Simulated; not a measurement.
# Te2Ti2, PBE0: a self-consistent calculation at fixed positions

Program: an electronic-structure code (development build), plane waves with its own PAW datasets. The cell matches entry 1539681 of the Crystallography Open Database, at 1.027 times its volume per atom.

## Input

Lengths are in Å, energies in eV and positions fractional. Keys for the starting density, mixing and convergence are left out.

```yaml
crystal:
  lattice:
    - [3.875731, 0.0, 0.0]
    - [-1.937866, 3.356482, 0.0]
    - [0.0, 0.0, 6.459216]
  atoms:
    - { symbol: Te, position: [0.3333, 0.6667, 0.25] }
    - { symbol: Te, position: [0.6666, 0.3333, 0.75] }
    - { symbol: Ti, position: [0.0, 0.0, 0.0] }
    - { symbol: Ti, position: [0.0, 0.0, 0.5] }
kpoints:
  mp_grid: { grid: [3, 3, 2], shift: [0, 0, 0] }
magnetization:
  spin_polarized: false
scf:
  occupations: { method: fermi_dirac }
hamiltonian:
  pseudopotentials: { kind: paw }
  xc: pbe0
basis:
  ecutwfc: 420
```

## Result

The hybrid ran on the mesh above. Its free energy and density were then corrected to a 5×5×3 mesh, by adding the change that a PBE run showed between the two meshes.

- Free energy: -18967.7128 eV per cell, -4741.9282 eV per atom (its zero depends on the PAW datasets)
- Valence electrons: 56
- k-points at the start of the run: 8
- Spin: not polarised

Electrons near each atom are the smooth valence density's integral over a sphere (radii in Å: Te 1.40, Ti 1.40). The spheres may overlap, only waves up to 11 Å⁻¹ are summed, and the values aren't ionic charges.

| Atom | Electrons |
|---|---|
| Te 1 | 14.36 |
| Te 2 | 14.36 |
| Ti 3 | 10.90 |
| Ti 4 | 10.90 |

Long-wave Fourier components of the smooth valence density, as its integral over the cell times exp(-iG·r), in electrons:

| h k l | d, Å | Re | Im |
|---|---|---|---|
| 0 1 0 | 3.357 | 5.51 | 0.00 |
| 1 0 0 | 3.357 | 5.51 | 0.00 |
| 1 -1 0 | 3.357 | 5.51 | 0.00 |
| 0 0 2 | 3.230 | -4.75 | 0.00 |
| 0 1 1 | 2.978 | 16.1 | 0.00 |
| 0 1 -1 | 2.978 | -16.1 | 0.00 |
| 1 0 1 | 2.978 | -16.1 | -0.01 |
| 1 0 -1 | 2.978 | 16.1 | 0.01 |
| 1 -1 1 | 2.978 | 16.1 | 0.01 |
| 1 -1 -1 | 2.978 | -16.1 | -0.01 |
| 0 1 2 | 2.327 | 18.6 | 0.00 |
| 0 1 -2 | 2.327 | 18.6 | 0.00 |
| 1 0 2 | 2.327 | 18.6 | 0.00 |
| 1 0 -2 | 2.327 | 18.6 | 0.00 |

This state isn't known to be the ground state.
